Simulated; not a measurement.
# Pt4Tl8, r2SCAN: a self-consistent calculation at fixed positions

Program: an electronic-structure code (development build), plane waves with its own PAW datasets. The cell is a known structure type with other elements put in, at an estimated volume. It was generated, and needn't be a real material.

## Input

Lengths are in Å, energies in eV and positions fractional. Keys for the starting density, mixing and convergence are left out.

```yaml
crystal:
  lattice:
    - [6.652649, 0.0, 0.0]
    - [0.0, 6.652649, 0.0]
    - [0.0, 0.0, 6.652649]
  atoms:
    - { symbol: Pt, position: [0.0, 0.0, 0.0] }
    - { symbol: Pt, position: [0.5, 0.0, 0.5] }
    - { symbol: Pt, position: [0.5, 0.5, 0.0] }
    - { symbol: Pt, position: [0.0, 0.5, 0.5] }
    - { symbol: Tl, position: [0.371, 0.371, 0.371] }
    - { symbol: Tl, position: [0.129, 0.629, 0.871] }
    - { symbol: Tl, position: [0.871, 0.129, 0.629] }
    - { symbol: Tl, position: [0.629, 0.871, 0.129] }
    - { symbol: Tl, position: [0.629, 0.629, 0.629] }
    - { symbol: Tl, position: [0.871, 0.371, 0.129] }
    - { symbol: Tl, position: [0.129, 0.871, 0.371] }
    - { symbol: Tl, position: [0.371, 0.129, 0.871] }
kpoints:
  mp_grid: { grid: [3, 3, 3], shift: [0.0, 0.0, 0.0] }
magnetization:
  spin_polarized: false
scf:
  occupations: { method: fermi_dirac, width: 0.06 }
  lower_state_search: "off"
hamiltonian:
  pseudopotentials: { kind: paw }
  xc: r2scan
basis:
  ecutwfc: 500
```

## Result

- Free energy: -141816.5639 eV per cell, -11818.0470 eV per atom (its zero depends on the PAW datasets)
- Energy extrapolated to zero smearing: -141816.5478 eV per cell
- Valence electrons: 176
- k-points at the start of the run: 4
- Spin: not polarised

Electrons near each atom are the smooth valence density's integral over a sphere (radii in Å: Pt 1.40, Tl 1.40). The spheres may overlap, only waves up to 11 Å⁻¹ are summed, and the values aren't ionic charges.

| Atom | Electrons |
|---|---|
| Pt 1 | 17.07 |
| Pt 2 | 17.07 |
| Pt 3 | 17.07 |
| Pt 4 | 17.07 |
| Tl 5 | 11.36 |
| Tl 6 | 11.36 |
| Tl 7 | 11.36 |
| Tl 8 | 11.36 |
| Tl 9 | 11.36 |
| Tl 10 | 11.36 |
| Tl 11 | 11.36 |
| Tl 12 | 11.36 |

Long-wave Fourier components of the smooth valence density, as its integral over the cell times exp(-iG·r), in electrons:

| h k l | d, Å | Re | Im |
|---|---|---|---|
| 1 1 1 | 3.841 | 30.2 | 0.00 |
| 1 1 -1 | 3.841 | 30.2 | 0.00 |
| 1 -1 1 | 3.841 | 30.2 | 0.00 |
| 1 -1 -1 | 3.841 | 30.2 | 0.00 |
| 0 0 2 | 3.326 | 44.7 | 0.00 |
| 0 2 0 | 3.326 | 44.7 | 0.00 |
| 2 0 0 | 3.326 | 44.7 | 0.00 |
| 0 2 1 | 2.975 | 39.6 | 0.00 |
| 0 2 -1 | 2.975 | -39.6 | 0.00 |
| 1 0 2 | 2.975 | 39.6 | 0.00 |
| 1 0 -2 | 2.975 | -39.6 | 0.00 |
| 2 1 0 | 2.975 | 39.6 | 0.00 |
| 2 -1 0 | 2.975 | -39.6 | 0.00 |
| 1 1 2 | 2.716 | -24.6 | 0.00 |

This state isn't known to be the ground state.
